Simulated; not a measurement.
# ScMn4Al8, r2SCAN: a self-consistent calculation at fixed positions

Program: an electronic-structure code (development build), plane waves with its own PAW datasets. The cell is strained, with displaced atoms. It was generated, and needn't be a real material.

## Input

Lengths are in Å, energies in eV and positions fractional. Keys for the starting density, mixing and convergence are left out.

```yaml
crystal:
  lattice:
    - [0.068089, 0.026302, 5.1184]
    - [4.441823, -4.411792, 2.595406]
    - [4.321369, 4.359427, -2.477416]
  atoms:
    - { symbol: Sc, position: [0.987779, 0.010733, 0.989662] }
    - { symbol: Mn, position: [0.49301, 0.999082, 0.515322] }
    - { symbol: Mn, position: [0.478913, 0.525774, 0.020601] }
    - { symbol: Mn, position: [0.008574, 0.996891, 0.468745] }
    - { symbol: Mn, position: [0.003715, 0.507238, 0.002991] }
    - { symbol: Al, position: [0.49974, 0.753521, 0.76929] }
    - { symbol: Al, position: [0.257319, 0.212716, 0.756852] }
    - { symbol: Al, position: [0.508781, 0.221171, 0.240404] }
    - { symbol: Al, position: [0.693731, 0.782166, 0.203703] }
    - { symbol: Al, position: [0.998454, 0.324569, 0.319056] }
    - { symbol: Al, position: [0.342541, 0.656293, 0.330847] }
    - { symbol: Al, position: [0.968417, 0.699596, 0.657097] }
    - { symbol: Al, position: [0.676467, 0.343242, 0.655621] }
kpoints:
  mp_grid: { grid: [4, 3, 3], shift: [0.5, 0.0, 0.0] }
magnetization:
  spin_polarized: false
scf:
  occupations: { method: fermi_dirac, width: 0.0205 }
  lower_state_search: "off"
hamiltonian:
  pseudopotentials: { kind: paw }
  xc: r2scan
basis:
  ecutwfc: 500
```

## Result

- Free energy: -22081.0291 eV per cell, -1698.5407 eV per atom (its zero depends on the PAW datasets)
- Energy extrapolated to zero smearing: -22081.0219 eV per cell
- Valence electrons: 95
- k-points at the start of the run: 18
- Spin: not polarised

Electrons near each atom are the smooth valence density's integral over a sphere (radii in Å: Sc 1.40, Mn 1.40, Al 1.40). The spheres may overlap, only waves up to 11 Å⁻¹ are summed, and the values aren't ionic charges.

| Atom | Electrons |
|---|---|
| Sc 1 | 9.42 |
| Mn 2 | 14.92 |
| Mn 3 | 14.86 |
| Mn 4 | 14.88 |
| Mn 5 | 14.79 |
| Al 6 | 2.45 |
| Al 7 | 2.33 |
| Al 8 | 2.39 |
| Al 9 | 2.42 |
| Al 10 | 2.27 |
| Al 11 | 2.37 |
| Al 12 | 2.23 |
| Al 13 | 2.21 |

Long-wave Fourier components of the smooth valence density, as its integral over the cell times exp(-iG·r), in electrons:

| h k l | d, Å | Re | Im |
|---|---|---|---|
| 0 1 0 | 6.245 | 7.02 | 2.74 |
| 0 0 1 | 6.170 | 6.46 | -2.96 |
| 1 1 0 | 4.471 | 6.80 | -1.25 |
| 1 0 0 | 4.443 | 6.21 | -2.17 |
| 1 1 -1 | 4.403 | 6.13 | 5.93 |
| 0 1 -1 | 4.398 | -40.1 | 0.82 |
| 0 1 1 | 4.380 | -40.1 | 3.29 |
| 1 0 -1 | 4.368 | 7.44 | 1.24 |
| 1 2 0 | 3.152 | 5.99 | -0.07 |
| 1 1 1 | 3.147 | 6.35 | -2.72 |
| 1 0 1 | 3.140 | 6.35 | -1.42 |
| 1 2 -1 | 3.131 | 6.77 | 2.95 |
| 1 -1 0 | 3.123 | 6.09 | 2.84 |
| 0 2 0 | 3.123 | 44.9 | -4.89 |

This state isn't known to be the ground state.
